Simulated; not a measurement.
# P3SnNb4Zr4, PBE: a self-consistent calculation at fixed positions

Program: an electronic-structure code (development build), plane waves with its own PAW datasets. The cell is a crystal's, with a point defect. It was generated, and needn't be a real material.

## Input

Lengths are in Å, energies in eV and positions fractional. Keys for the starting density, mixing and convergence are left out.

```yaml
crystal:
  lattice:
    - [7.220492, -0.148239, 0.001382]
    - [-0.076865, 3.73702, -0.0119]
    - [0.001673, -0.027784, 8.659194]
  atoms:
    - { symbol: P, position: [0.259077, 0.207589, 0.664009] }
    - { symbol: Sn, position: [0.249117, 0.764972, 0.169564] }
    - { symbol: P, position: [0.755367, 0.276001, 0.845305] }
    - { symbol: P, position: [0.777374, 0.751691, 0.350832] }
    - { symbol: Nb, position: [0.143805, 0.189263, 0.923365] }
    - { symbol: Nb, position: [0.38144, 0.747803, 0.466409] }
    - { symbol: Nb, position: [0.644278, 0.175291, 0.536658] }
    - { symbol: Nb, position: [0.854812, 0.716658, 0.029229] }
    - { symbol: Zr, position: [0.012628, 0.23196, 0.322392] }
    - { symbol: Zr, position: [0.474218, 0.74222, 0.831154] }
    - { symbol: Zr, position: [0.542972, 0.211488, 0.153299] }
    - { symbol: Zr, position: [0.964282, 0.704755, 0.645849] }
kpoints:
  mp_grid: { grid: [3, 5, 2], shift: [0.0, 0.0, 0.0] }
magnetization:
  spin_polarized: false
scf:
  occupations: { method: fermi_dirac }
  lower_state_search: "off"
hamiltonian:
  pseudopotentials: { kind: paw }
  xc: pbe
basis:
  ecutwfc: 420
```

## Result

- Free energy: -43243.5657 eV per cell, -3603.6305 eV per atom (its zero depends on the PAW datasets)
- Energy extrapolated to zero smearing: -43243.4571 eV per cell
- Valence electrons: 129
- k-points at the start of the run: 16
- Spin: not polarised

Electrons near each atom are the smooth valence density's integral over a sphere (radii in Å: P 1.39, Sn 1.40, Nb 1.40, Zr 1.40). The spheres may overlap, only waves up to 11 Å⁻¹ are summed, and the values aren't ionic charges.

| Atom | Electrons |
|---|---|
| P 1 | 4.81 |
| Sn 2 | 12.68 |
| P 3 | 4.81 |
| P 4 | 4.86 |
| Nb 5 | 11.37 |
| Nb 6 | 11.42 |
| Nb 7 | 11.48 |
| Nb 8 | 11.38 |
| Zr 9 | 10.14 |
| Zr 10 | 9.99 |
| Zr 11 | 10.00 |
| Zr 12 | 9.95 |

Long-wave Fourier components of the smooth valence density, as its integral over the cell times exp(-iG·r), in electrons:

| h k l | d, Å | Re | Im |
|---|---|---|---|
| 0 0 1 | 8.659 | 3.03 | -4.48 |
| 1 0 0 | 7.216 | -0.47 | -4.51 |
| 1 0 1 | 5.544 | 2.20 | -4.84 |
| 1 0 -1 | 5.543 | 10.4 | -3.83 |
| 0 0 2 | 4.330 | 7.44 | -3.96 |
| 0 1 0 | 3.735 | 6.54 | 8.44 |
| 1 0 2 | 3.713 | -0.11 | 9.87 |
| 1 0 -2 | 3.712 | -5.43 | 5.54 |
| 2 0 0 | 3.608 | 4.52 | 1.97 |
| 0 1 -1 | 3.437 | 0.28 | 3.66 |
| 0 1 1 | 3.421 | -2.15 | -0.28 |
| 1 -1 0 | 3.374 | -10.4 | -1.02 |
| 2 0 1 | 3.331 | -5.31 | 2.08 |
| 2 0 -1 | 3.330 | -6.08 | -6.70 |

This state isn't known to be the ground state.
